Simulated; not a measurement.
# Rb2Cu2Np2S6, r2SCAN: a self-consistent calculation at fixed positions

Program: an electronic-structure code (development build), plane waves with its own PAW datasets. The cell matches entry 4303823 of the Crystallography Open Database, at 1.030 times its volume per atom.

## Input

Lengths are in Å, energies in eV and positions fractional. Keys for the starting density, mixing and convergence are left out.

```yaml
crystal:
  lattice:
    - [4.000992, 0.0, 0.0]
    - [2.000496, -7.256488, 0.0]
    - [0.0, 0.0, -10.32335]
  atoms:
    - { symbol: Rb, position: [0.7418, 0.5164, 0.75] }
    - { symbol: Rb, position: [0.2582, 0.4836, 0.25] }
    - { symbol: Cu, position: [0.46517, 0.06966, 0.75] }
    - { symbol: Cu, position: [0.53483, 0.93034, 0.25] }
    - { symbol: Np, position: [0.0, 0.0, 0.0] }
    - { symbol: Np, position: [0.0, 0.0, 0.5] }
    - { symbol: S, position: [0.05873, 0.88254, 0.75] }
    - { symbol: S, position: [0.94127, 0.11746, 0.25] }
    - { symbol: S, position: [0.37895, 0.2421, 0.94161] }
    - { symbol: S, position: [0.62105, 0.7579, 0.44161] }
    - { symbol: S, position: [0.62105, 0.7579, 0.05839] }
    - { symbol: S, position: [0.37895, 0.2421, 0.55839] }
kpoints:
  mp_grid: { grid: [5, 3, 2], shift: [0.0, 0.0, 0.0] }
magnetization:
  spin_polarized: false
scf:
  occupations: { method: methfessel_paxton, width: 0.0664 }
  lower_state_search: standard
hamiltonian:
  pseudopotentials: { kind: paw }
  xc: r2scan
basis:
  ecutwfc: 500
```

## Result

- Free energy: -54411.8353 eV per cell, -4534.3196 eV per atom (its zero depends on the PAW datasets)
- Energy extrapolated to zero smearing: -54411.8368 eV per cell
- Valence electrons: 122
- k-points at the start of the run: 16
- Spin: not polarised

Electrons near each atom are the smooth valence density's integral over a sphere (radii in Å: Rb 1.40, Cu 1.40, Np 1.40, S 1.32). The spheres may overlap, only waves up to 11 Å⁻¹ are summed, and the values aren't ionic charges.

| Atom | Electrons |
|---|---|
| Rb 1 | 7.47 |
| Rb 2 | 7.47 |
| Cu 3 | 18.66 |
| Cu 4 | 18.66 |
| Np 5 | 12.04 |
| Np 6 | 12.04 |
| S 7 | 5.47 |
| S 8 | 5.47 |
| S 9 | 5.40 |
| S 10 | 5.40 |
| S 11 | 5.40 |
| S 12 | 5.40 |

Long-wave Fourier components of the smooth valence density, as the integral over the cell of the density times exp(-iG·r), in electrons:

| h k l | d, Å | Re | Im |
|---|---|---|---|
| 0 1 0 | 7.256 | 51.7 | 0.00 |
| 0 1 1 | 5.937 | 13.9 | 0.00 |
| 0 1 -1 | 5.937 | -13.9 | 0.00 |
| 0 0 2 | 5.162 | -21.2 | 0.00 |
| 0 1 2 | 4.206 | -4.73 | 0.00 |
| 0 1 -2 | 4.206 | -4.73 | 0.00 |
| 1 0 0 | 3.857 | -18.4 | 0.00 |
| 1 1 0 | 3.857 | -18.4 | 0.00 |
| 0 2 0 | 3.628 | 33.3 | 0.00 |
| 1 0 1 | 3.613 | 2.49 | 0.00 |
| 1 0 -1 | 3.613 | -2.49 | 0.00 |
| 1 1 1 | 3.613 | -2.49 | 0.00 |
| 1 1 -1 | 3.613 | 2.49 | 0.00 |
| 0 2 1 | 3.423 | 19.6 | 0.00 |

This state isn't known to be the ground state.
